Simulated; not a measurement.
# In2Na2Ni2, PBE: a self-consistent calculation at fixed positions

Program: an electronic-structure code (development build), plane waves with its own PAW datasets. The cell is a known structure type with other elements put in, then strained and with its atoms displaced. It was generated, and needn't be a real material.

## Input

Lengths are in Å, energies in eV and positions fractional. Keys for the starting density, mixing and convergence are left out.

```yaml
crystal:
  lattice:
    - [1.685759, 2.94882, 0.054461]
    - [-1.635742, 2.919943, -0.031954]
    - [0.2826, 0.042495, 11.098313]
  atoms:
    - { symbol: In, position: [0.992914, 0.973907, 0.00125] }
    - { symbol: In, position: [0.025039, 0.00629, 0.505108] }
    - { symbol: Na, position: [0.323265, 0.338504, 0.244525] }
    - { symbol: Na, position: [0.663237, 0.68339, 0.734949] }
    - { symbol: Ni, position: [0.684922, 0.635532, 0.102621] }
    - { symbol: Ni, position: [0.310523, 0.332246, 0.597794] }
kpoints:
  mp_grid: { grid: [6, 6, 2], shift: [0.0, 0.0, 0.5] }
magnetization:
  spin_polarized: false
scf:
  occupations: { method: fermi_dirac }
  lower_state_search: "off"
hamiltonian:
  pseudopotentials: { kind: paw }
  xc: pbe
basis:
  ecutwfc: 420
```

## Result

- Free energy: -25842.0679 eV per cell, -4307.0113 eV per atom (its zero depends on the PAW datasets)
- Energy extrapolated to zero smearing: -25842.0142 eV per cell
- Valence electrons: 80
- k-points at the start of the run: 36
- Spin: not polarised

Electrons near each atom are the smooth valence density's integral over a sphere (radii in Å: In 1.40, Na 1.40, Ni 1.38). The spheres may overlap, only waves up to 11 Å⁻¹ are summed, and the values aren't ionic charges.

| Atom | Electrons |
|---|---|
| In 1 | 11.97 |
| In 2 | 12.12 |
| Na 3 | 8.56 |
| Na 4 | 8.60 |
| Ni 5 | 18.17 |
| Ni 6 | 18.37 |

Long-wave Fourier components of the smooth valence density, as its integral over the cell times exp(-iG·r), in electrons:

| h k l | d, Å | Re | Im |
|---|---|---|---|
| 0 0 1 | 11.087 | -0.83 | -0.17 |
| 0 0 2 | 5.543 | 16.0 | -34.4 |
| 0 0 3 | 3.696 | 0.02 | 1.33 |
| 1 1 0 | 2.934 | -7.01 | -1.38 |
| 1 0 0 | 2.909 | -2.09 | -1.24 |
| 0 1 0 | 2.867 | -7.16 | -0.28 |
| 1 0 1 | 2.848 | 3.26 | 20.7 |
| 1 1 1 | 2.841 | 0.18 | -16.0 |
| 1 1 -1 | 2.832 | 4.74 | -13.1 |
| 0 1 -1 | 2.804 | -2.81 | 15.6 |
| 1 0 -1 | 2.781 | -2.94 | 20.3 |
| 0 0 4 | 2.772 | 5.03 | -13.2 |
| 0 1 1 | 2.749 | -0.39 | 20.2 |
| 1 0 2 | 2.629 | 16.7 | 8.41 |

This state isn't known to be the ground state.
